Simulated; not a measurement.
# F6Se2Cs2, PBE: a self-consistent calculation at fixed positions

Program: an electronic-structure code (development build), plane waves with its own PAW datasets. The cell is a known structure type with other elements put in, then strained and with its atoms displaced. It was generated, and needn't be a real material.

## Input

Lengths are in Å, energies in eV and positions fractional. Keys for the starting density, mixing and convergence are left out.

```yaml
crystal:
  lattice:
    - [-3.325021, 3.376499, 4.472609]
    - [3.411734, -3.35134, 4.519489]
    - [3.340798, 3.367116, -4.453447]
  atoms:
    - { symbol: F, position: [0.686135, 0.18987, 0.882975] }
    - { symbol: F, position: [0.247188, 0.230035, 0.483942] }
    - { symbol: F, position: [0.301727, 0.785178, 0.023217] }
    - { symbol: F, position: [0.80456, 0.770777, 0.554704] }
    - { symbol: Se, position: [0.515358, 0.024551, 0.494182] }
    - { symbol: Se, position: [0.063634, 0.529391, 0.563713] }
    - { symbol: Cs, position: [0.223872, 0.241063, 0.945746] }
    - { symbol: Cs, position: [0.730664, 0.749157, 0.980974] }
    - { symbol: F, position: [0.732111, 0.199076, 0.470828] }
    - { symbol: F, position: [0.225319, 0.726293, 0.478081] }
kpoints:
  mp_grid: { grid: [4, 4, 4], shift: [0.0, 0.5, 0.5] }
magnetization:
  spin_polarized: false
scf:
  occupations: { method: cold, width: 0.0232 }
  lower_state_search: "off"
hamiltonian:
  pseudopotentials: { kind: paw }
  xc: pbe
basis:
  ecutwfc: 420
```

## Result

- Free energy: -27128.7617 eV per cell, -2712.8762 eV per atom (its zero depends on the PAW datasets)
- Energy extrapolated to zero smearing: -27128.7617 eV per cell
- Valence electrons: 92
- k-points at the start of the run: 32
- Spin: not polarised

Electrons near each atom are the smooth valence density's integral over a sphere (radii in Å: F 0.96, Se 1.40, Cs 1.40). The spheres may overlap, only waves up to 11 Å⁻¹ are summed, and the values aren't ionic charges.

| Atom | Electrons |
|---|---|
| F 1 | 6.67 |
| F 2 | 6.60 |
| F 3 | 6.64 |
| F 4 | 6.59 |
| Se 5 | 15.09 |
| Se 6 | 14.65 |
| Cs 7 | 6.69 |
| Cs 8 | 6.69 |
| F 9 | 6.66 |
| F 10 | 6.61 |

Long-wave Fourier components of the smooth valence density, as its integral over the cell times exp(-iG·r), in electrons:

| h k l | d, Å | Re | Im |
|---|---|---|---|
| 0 1 0 | 5.450 | 6.88 | 1.15 |
| 1 0 0 | 5.409 | -2.70 | -4.56 |
| 0 1 -1 | 5.380 | -2.31 | 6.16 |
| 1 0 -1 | 5.349 | -0.40 | -2.03 |
| 0 0 1 | 4.782 | -28.6 | 9.97 |
| 1 -1 0 | 4.760 | -27.7 | 3.10 |
| 1 1 -1 | 4.495 | 27.3 | -10.7 |
| 1 -1 -1 | 3.376 | 19.4 | 2.38 |
| 1 -1 1 | 3.372 | 18.5 | -1.71 |
| 1 1 0 | 3.305 | -18.7 | 14.6 |
| 0 2 -1 | 3.284 | -17.9 | 10.8 |
| 2 0 -1 | 3.253 | -16.6 | 7.78 |
| 1 1 -2 | 3.247 | -18.3 | -2.34 |
| 0 1 1 | 2.884 | 1.00 | -1.73 |

This state isn't known to be the ground state.
